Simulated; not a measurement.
# Rb4Mn2Zr2O8, RPBE: a self-consistent calculation at fixed positions

Program: an electronic-structure code (development build), plane waves with its own PAW datasets. The cell is a known structure type with other elements put in, then strained and with its atoms displaced. It was generated, and needn't be a real material.

## Input

Lengths are in Å, energies in eV and positions fractional. Keys for the starting density, mixing and convergence are left out.

```yaml
crystal:
  lattice:
    - [5.741672, -0.006376, -0.026276]
    - [-0.006456, 5.82719, -0.008267]
    - [-0.334644, -0.010646, 7.702459]
  atoms:
    - { symbol: Rb, position: [0.303942, 0.268585, 0.497792] }
    - { symbol: Rb, position: [0.712316, 0.742889, 0.508082] }
    - { symbol: Rb, position: [0.83689, 0.26772, 0.809179] }
    - { symbol: Rb, position: [0.106846, 0.746588, 0.166304] }
    - { symbol: Mn, position: [0.773729, 0.248236, 0.265496] }
    - { symbol: Mn, position: [0.203916, 0.752764, 0.748277] }
    - { symbol: Zr, position: [0.355089, 0.259009, 0.044609] }
    - { symbol: Zr, position: [0.642911, 0.738065, 0.978444] }
    - { symbol: O, position: [0.820341, 0.226147, 0.485187] }
    - { symbol: O, position: [0.200187, 0.743366, 0.513405] }
    - { symbol: O, position: [0.066403, 0.26021, 0.14555] }
    - { symbol: O, position: [0.921347, 0.756346, 0.810345] }
    - { symbol: O, position: [0.623215, 0.011402, 0.19082] }
    - { symbol: O, position: [0.356423, 0.526027, 0.816466] }
    - { symbol: O, position: [0.375826, 0.993928, 0.805008] }
    - { symbol: O, position: [0.641316, 0.488076, 0.181247] }
kpoints:
  mp_grid: { grid: [3, 3, 3], shift: [0.5, 0.0, 0.0] }
magnetization:
  spin_polarized: false
scf:
  occupations: { method: fermi_dirac, width: 0.0194 }
  lower_state_search: "off"
hamiltonian:
  pseudopotentials: { kind: paw }
  xc: rpbe
basis:
  ecutwfc: 420
```

## Result

- Free energy: -33841.6391 eV per cell, -2115.1024 eV per atom (its zero depends on the PAW datasets)
- Energy extrapolated to zero smearing: -33841.6323 eV per cell
- Valence electrons: 138
- k-points at the start of the run: 14
- Spin: not polarised

Electrons near each atom are the smooth valence density's integral over a sphere (radii in Å: Rb 1.40, Mn 1.40, Zr 1.40, O 0.95). The spheres may overlap, only waves up to 11 Å⁻¹ are summed, and the values aren't ionic charges.

| Atom | Electrons |
|---|---|
| Rb 1 | 7.53 |
| Rb 2 | 7.55 |
| Rb 3 | 7.56 |
| Rb 4 | 7.57 |
| Mn 5 | 16.75 |
| Mn 6 | 16.98 |
| Zr 7 | 10.43 |
| Zr 8 | 10.21 |
| O 9 | 5.70 |
| O 10 | 5.63 |
| O 11 | 5.77 |
| O 12 | 5.78 |
| O 13 | 5.74 |
| O 14 | 5.78 |
| O 15 | 5.68 |
| O 16 | 5.79 |

Long-wave Fourier components of the smooth valence density, as its integral over the cell times exp(-iG·r), in electrons:

| h k l | d, Å | Re | Im |
|---|---|---|---|
| 0 0 1 | 7.701 | 12.9 | 0.24 |
| 0 1 0 | 5.827 | -2.35 | 0.48 |
| 1 0 0 | 5.735 | -1.66 | 2.19 |
| 1 0 -1 | 4.709 | -32.6 | -2.74 |
| 0 1 -1 | 4.653 | 28.0 | 0.82 |
| 0 1 1 | 4.640 | -31.6 | 0.97 |
| 1 0 1 | 4.497 | 16.3 | 0.58 |
| 1 -1 0 | 4.092 | -15.2 | -1.86 |
| 1 1 0 | 4.083 | 14.7 | 3.57 |
| 0 0 2 | 3.850 | -14.4 | -3.01 |
| 1 -1 -1 | 3.663 | 5.22 | -0.05 |
| 1 1 -1 | 3.662 | -6.66 | -2.80 |
| 1 -1 1 | 3.566 | 14.6 | -2.28 |
| 1 1 1 | 3.554 | -13.7 | -0.25 |

This state isn't known to be the ground state.
